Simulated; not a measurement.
# TmTb3, PBE +U: a self-consistent calculation at fixed positions

Program: an electronic-structure code (development build), plane waves with its own PAW datasets. The cell is a known structure type with other elements put in, then strained and with its atoms displaced. It was generated, and needn't be a real material.

## Input

Lengths are in Å, energies in eV and positions fractional. Keys for the starting density, mixing and convergence are left out.

```yaml
crystal:
  lattice:
    - [4.758518, 0.041821, -0.030885]
    - [0.041821, 4.689512, -0.062944]
    - [-0.030885, -0.062944, 4.650309]
  atoms:
    - { symbol: Tm, position: [0.982238, 0.986241, 0.990743] }
    - { symbol: Tb, position: [0.987169, 0.519234, 0.506544] }
    - { symbol: Tb, position: [0.528213, 0.003844, 0.520825] }
    - { symbol: Tb, position: [0.495203, 0.495382, 0.030223] }
kpoints:
  mp_grid: { grid: [4, 4, 4], shift: [0.5, 0.0, 0.0] }
magnetization:
  spin_polarized: true
scf:
  occupations: { method: fermi_dirac, width: 0.0617 }
hamiltonian:
  pseudopotentials: { kind: paw }
  xc: pbe
  hubbard:
    projectors: atomic
    sites:
      - { species: Tb, l: f, u_eff: 2.07 }
      - { species: Tm, l: f, u_eff: 2.4 }
basis:
  ecutwfc: 420
```

## Result

- Free energy: -42740.5456 eV per cell, -10685.1364 eV per atom (its zero depends on the PAW datasets)
- Energy extrapolated to zero smearing: -42740.5096 eV per cell
- Valence electrons: 80
- k-points at the start of the run: 32
- Spin: collinear
- Total spin moment of the cell: about 20.1 μB

Electrons near each atom are the smooth valence density's integral over a sphere (radii in Å: Tm 1.40, Tb 1.40). The spheres may overlap, only waves up to 11 Å⁻¹ are summed, and the values aren't ionic charges. The spin moments are the program's own, from other spheres that don't overlap.

| Atom | Electrons | Spin moment, μB |
|---|---|---|
| Tm 1 | 21.09 | 1.21 |
| Tb 2 | 16.93 | 6.13 |
| Tb 3 | 16.94 | 6.12 |
| Tb 4 | 16.91 | 6.15 |

Long-wave Fourier components of the smooth valence density, as its integral over the cell times exp(-iG·r), in electrons:

| h k l | d, Å | Re | Im |
|---|---|---|---|
| 1 0 0 | 4.758 | 4.28 | 5.62 |
| 0 1 0 | 4.688 | 4.25 | 2.69 |
| 0 0 1 | 4.649 | 4.04 | 0.86 |
| 1 1 0 | 3.369 | 4.21 | 7.01 |
| 1 0 -1 | 3.346 | 4.66 | -3.88 |
| 0 1 -1 | 3.346 | 4.62 | -4.52 |
| 1 -1 0 | 3.310 | 4.70 | -0.15 |
| 1 0 1 | 3.304 | 3.65 | 0.56 |
| 0 1 1 | 3.257 | 4.28 | 4.23 |
| 1 1 -1 | 2.765 | 46.6 | 3.99 |
| 1 -1 1 | 2.709 | 45.6 | -2.00 |
| 1 1 1 | 2.692 | 44.9 | -1.89 |
| 1 -1 -1 | 2.684 | 45.5 | 3.77 |
| 2 0 0 | 2.379 | 40.4 | 1.82 |

A later search on this cell and these settings reached a state 3.1 meV per atom lower, so the state above isn't the ground state. An open f shell has many self-consistent states, and a run often ends in a higher one.
